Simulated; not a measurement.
# S4As4Fe4, a composed functional: a self-consistent calculation at fixed positions

Program: an electronic-structure code (development build), plane waves with its own PAW datasets. The cell is a known structure type with other elements put in, at an estimated volume. It was generated, and needn't be a real material.

## Input

Lengths are in Å, energies in eV and positions fractional. Keys for the starting density, mixing and convergence are left out.

```yaml
crystal:
  lattice:
    - [5.71720246, 0.0, 0.0]
    - [0.0, 5.71720246, 0.0]
    - [0.0, 0.0, 5.71720246]
  atoms:
    - { symbol: S, position: [0.645, 0.645, 0.645] }
    - { symbol: S, position: [0.855, 0.355, 0.145] }
    - { symbol: S, position: [0.145, 0.855, 0.355] }
    - { symbol: S, position: [0.355, 0.145, 0.855] }
    - { symbol: As, position: [0.41, 0.41, 0.41] }
    - { symbol: As, position: [0.09, 0.59, 0.91] }
    - { symbol: As, position: [0.91, 0.09, 0.59] }
    - { symbol: As, position: [0.59, 0.91, 0.09] }
    - { symbol: Fe, position: [0.0, 0.0, 0.0] }
    - { symbol: Fe, position: [0.5, 0.0, 0.5] }
    - { symbol: Fe, position: [0.5, 0.5, 0.0] }
    - { symbol: Fe, position: [0.0, 0.5, 0.5] }
kpoints:
  mp_grid: { grid: [3, 3, 3], shift: [0.0, 0.0, 0.0] }
magnetization:
  spin_polarized: false
scf:
  occupations: { method: gaussian, width: 0.0813 }
  lower_state_search: "off"
hamiltonian:
  pseudopotentials: { kind: paw }
  xc: { exchange: r2scan, correlation: pbe }
basis:
  ecutwfc: 500
```

## Result

- Free energy: -41020.3929 eV per cell, -3418.3661 eV per atom (its zero depends on the PAW datasets)
- Energy extrapolated to zero smearing: -41020.3476 eV per cell
- Valence electrons: 148
- k-points at the start of the run: 4
- Spin: not polarised

Electrons near each atom are the smooth valence density's integral over a sphere (radii in Å: S 1.32, As 1.40, Fe 1.40). The spheres may overlap, only waves up to 11 Å⁻¹ are summed, and the values aren't ionic charges.

| Atom | Electrons |
|---|---|
| S 1 | 5.51 |
| S 2 | 5.51 |
| S 3 | 5.51 |
| S 4 | 5.51 |
| As 5 | 14.17 |
| As 6 | 14.17 |
| As 7 | 14.17 |
| As 8 | 14.17 |
| Fe 9 | 15.97 |
| Fe 10 | 15.97 |
| Fe 11 | 15.97 |
| Fe 12 | 15.97 |

Long-wave Fourier components of the smooth valence density, as the integral over the cell of the density times exp(-iG·r), in electrons:

| h k l | d, Å | Re | Im |
|---|---|---|---|
| 0 1 1 | 4.043 | 0.00 | 14.1 |
| 0 1 -1 | 4.043 | 0.00 | 14.1 |
| 1 0 1 | 4.043 | 0.00 | 14.1 |
| 1 0 -1 | 4.043 | 0.00 | -14.1 |
| 1 1 0 | 4.043 | 0.00 | 14.1 |
| 1 -1 0 | 4.043 | 0.00 | 14.1 |
| 1 1 1 | 3.301 | 20.0 | 0.69 |
| 1 1 -1 | 3.301 | 20.0 | -0.69 |
| 1 -1 1 | 3.301 | 20.0 | -0.69 |
| 1 -1 -1 | 3.301 | 20.0 | 0.69 |
| 0 0 2 | 2.859 | 58.7 | 0.00 |
| 0 2 0 | 2.859 | 58.7 | 0.00 |
| 2 0 0 | 2.859 | 58.7 | 0.00 |
| 0 1 2 | 2.557 | 0.00 | -22.7 |

This state isn't known to be the ground state. Spin polarisation was switched off, and a magnetic state may lie much lower.
